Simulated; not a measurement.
# Mn2Cu2Au2, ωPBEh: a self-consistent calculation at fixed positions

Program: an electronic-structure code (development build), plane waves with its own PAW datasets. The cell is a known structure type with other elements put in, at an estimated volume. It was generated, and needn't be a real material.

## Input

Lengths are in Å, energies in eV and positions fractional. Keys for the starting density, mixing and convergence are left out.

```yaml
crystal:
  lattice:
    - [3.924379, 0.0, 0.0]
    - [0.0, 3.924379, 0.0]
    - [0.0, 0.0, 5.948732]
  atoms:
    - { symbol: Mn, position: [0.0, 0.0, 0.0], spin: 4.5 }
    - { symbol: Mn, position: [0.5, 0.5, 0.0], spin: -4.5 }
    - { symbol: Cu, position: [0.5, 0.0, 0.727], spin: 1.0 }
    - { symbol: Cu, position: [0.0, 0.5, 0.273], spin: -1.0 }
    - { symbol: Au, position: [0.5, 0.0, 0.28] }
    - { symbol: Au, position: [0.0, 0.5, 0.72] }
kpoints:
  mp_grid: { grid: [3, 3, 2], shift: [0, 0, 0] }
magnetization:
  spin_polarized: true
scf:
  occupations: { method: fermi_dirac }
hamiltonian:
  pseudopotentials: { kind: paw }
  xc: wpbeh
basis:
  ecutwfc: 420
```

## Result

The hybrid ran on the mesh above. Its free energy and density were then corrected to a 5×5×3 mesh, by adding the change that a PBE run showed between the two meshes.

- Free energy: -47327.3881 eV per cell, -7887.8980 eV per atom (its zero depends on the PAW datasets)
- Valence electrons: 106
- k-points at the start of the run: 8
- Spin: collinear
- Total spin moment of the cell: about 0.0 μB

Electrons near each atom are the smooth valence density's integral over a sphere (radii in Å: Mn 1.40, Cu 1.40, Au 1.40). The spheres may overlap, only waves up to 11 Å⁻¹ are summed, and the values aren't ionic charges. The spin moments are the program's own, from other spheres that don't overlap.

| Atom | Electrons | Spin moment, μB |
|---|---|---|
| Mn 1 | 14.62 | 4.09 |
| Mn 2 | 14.62 | -4.09 |
| Cu 3 | 18.69 | 0.00 |
| Cu 4 | 18.69 | 0.00 |
| Au 5 | 18.03 | 0.00 |
| Au 6 | 18.03 | 0.00 |

Long-wave Fourier components of the smooth valence density, as its integral over the cell times exp(-iG·r), in electrons:

| h k l | d, Å | Re | Im |
|---|---|---|---|
| 0 0 1 | 5.949 | 15.5 | 0.00 |
| 0 1 1 | 3.276 | 0.00 | 5.28 |
| 0 1 -1 | 3.276 | 0.00 | -5.28 |
| 1 0 1 | 3.276 | 0.00 | -5.28 |
| 1 0 -1 | 3.276 | 0.00 | 5.28 |
| 0 0 2 | 2.974 | -29.0 | 0.00 |
| 1 1 0 | 2.775 | -30.2 | 0.00 |
| 1 -1 0 | 2.775 | -30.2 | 0.00 |
| 1 1 1 | 2.515 | 25.6 | 0.00 |
| 1 1 -1 | 2.515 | 25.6 | 0.00 |
| 1 -1 1 | 2.515 | 25.6 | 0.00 |
| 1 -1 -1 | 2.515 | 25.6 | 0.00 |
| 0 1 2 | 2.370 | 0.00 | -0.70 |
| 0 1 -2 | 2.370 | 0.00 | 0.70 |

This state isn't known to be the ground state.
